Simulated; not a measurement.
# Sb8Se8Br8, a composed functional: a self-consistent calculation at fixed positions

Program: an electronic-structure code (development build), plane waves with its own PAW datasets. The cell is disordered. It was generated, and needn't be a real material.

## Input

Lengths are in Å, energies in eV and positions fractional. Keys for the starting density, mixing and convergence are left out.

```yaml
crystal:
  lattice:
    - [8.417816, -0.716808, 1.577497]
    - [-0.339815, 8.912001, 1.578173]
    - [-0.380794, -0.71318, 9.514486]
  atoms:
    - { symbol: Sb, position: [0.003484, 0.627955, 0.937369] }
    - { symbol: Sb, position: [0.188566, 0.574916, 0.215438] }
    - { symbol: Sb, position: [0.259194, 0.378579, 0.943114] }
    - { symbol: Sb, position: [0.386307, 0.232052, 0.651846] }
    - { symbol: Sb, position: [0.642943, 0.113697, 0.35441] }
    - { symbol: Sb, position: [0.609019, 0.379071, 0.020604] }
    - { symbol: Sb, position: [0.775634, 0.825748, 0.779193] }
    - { symbol: Sb, position: [0.211368, 0.552133, 0.632767] }
    - { symbol: Se, position: [0.589516, 0.882795, 0.113901] }
    - { symbol: Se, position: [0.929839, 0.296125, 0.858873] }
    - { symbol: Se, position: [0.486294, 0.903547, 0.631796] }
    - { symbol: Se, position: [0.901895, 0.352582, 0.173038] }
    - { symbol: Se, position: [0.960329, 0.700481, 0.461362] }
    - { symbol: Se, position: [0.341424, 0.815738, 0.382554] }
    - { symbol: Se, position: [0.355201, 0.769627, 0.92996] }
    - { symbol: Se, position: [0.097499, 0.001117, 0.526062] }
    - { symbol: Br, position: [0.734872, 0.493723, 0.692719] }
    - { symbol: Br, position: [0.090224, 0.891358, 0.138688] }
    - { symbol: Br, position: [0.099769, 0.017569, 0.836247] }
    - { symbol: Br, position: [0.616224, 0.633352, 0.429887] }
    - { symbol: Br, position: [0.171907, 0.1841, 0.241248] }
    - { symbol: Br, position: [0.427882, 0.378216, 0.33487] }
    - { symbol: Br, position: [0.735428, 0.154196, 0.661718] }
    - { symbol: Br, position: [0.995214, 0.351333, 0.468514] }
kpoints:
  mp_grid: { grid: [2, 2, 2], shift: [0.5, 0.0, 0.0] }
magnetization:
  spin_polarized: false
scf:
  occupations: { method: fermi_dirac }
  lower_state_search: "off"
hamiltonian:
  pseudopotentials: { kind: paw }
  xc: { exchange: r2scan, correlation: pbesol }
total_charge: 1
basis:
  ecutwfc: 500
```

## Result

- Free energy: -118324.4984 eV per cell, -4930.1874 eV per atom (its zero depends on the PAW datasets)
- Energy extrapolated to zero smearing: -118324.1753 eV per cell
- Valence electrons: 303
- k-points at the start of the run: 4
- Spin: not polarised

Electrons near each atom are the smooth valence density's integral over a sphere (radii in Å: Sb 1.40, Se 1.40, Br 1.40). The spheres may overlap, only waves up to 11 Å⁻¹ are summed, and the values aren't ionic charges.

| Atom | Electrons |
|---|---|
| Sb 1 | 12.78 |
| Sb 2 | 12.69 |
| Sb 3 | 12.82 |
| Sb 4 | 12.67 |
| Sb 5 | 12.66 |
| Sb 6 | 12.72 |
| Sb 7 | 12.61 |
| Sb 8 | 12.71 |
| Se 9 | 14.58 |
| Se 10 | 14.67 |
| Se 11 | 14.69 |
| Se 12 | 14.71 |
| Se 13 | 14.61 |
| Se 14 | 14.60 |
| Se 15 | 14.65 |
| Se 16 | 14.57 |
| Br 17 | 6.00 |
| Br 18 | 5.97 |
| Br 19 | 5.97 |
| Br 20 | 5.93 |
| Br 21 | 5.97 |
| Br 22 | 6.02 |
| Br 23 | 6.02 |
| Br 24 | 6.02 |

Long-wave Fourier components of the smooth valence density, as its integral over the cell times exp(-iG·r), in electrons:

| h k l | d, Å | Re | Im |
|---|---|---|---|
| 0 0 1 | 9.377 | -3.10 | 9.80 |
| 0 1 0 | 8.961 | -9.48 | 13.9 |
| 1 0 0 | 8.451 | 9.81 | -22.1 |
| 0 1 1 | 6.892 | -30.3 | -6.09 |
| 1 0 1 | 6.847 | 2.94 | 12.0 |
| 1 -1 0 | 6.494 | -48.1 | 17.9 |
| 0 1 -1 | 6.132 | -30.3 | -15.7 |
| 1 1 0 | 5.853 | -12.3 | 0.90 |
| 1 0 -1 | 5.830 | 6.18 | 6.32 |
| 1 1 1 | 5.443 | 0.20 | -21.8 |
| 1 -1 1 | 5.438 | -3.89 | 42.2 |
| 1 -1 -1 | 5.244 | -8.41 | -1.97 |
| 0 0 2 | 4.688 | 15.3 | 3.05 |
| 1 1 -1 | 4.594 | 3.08 | 4.69 |

This state isn't known to be the ground state.
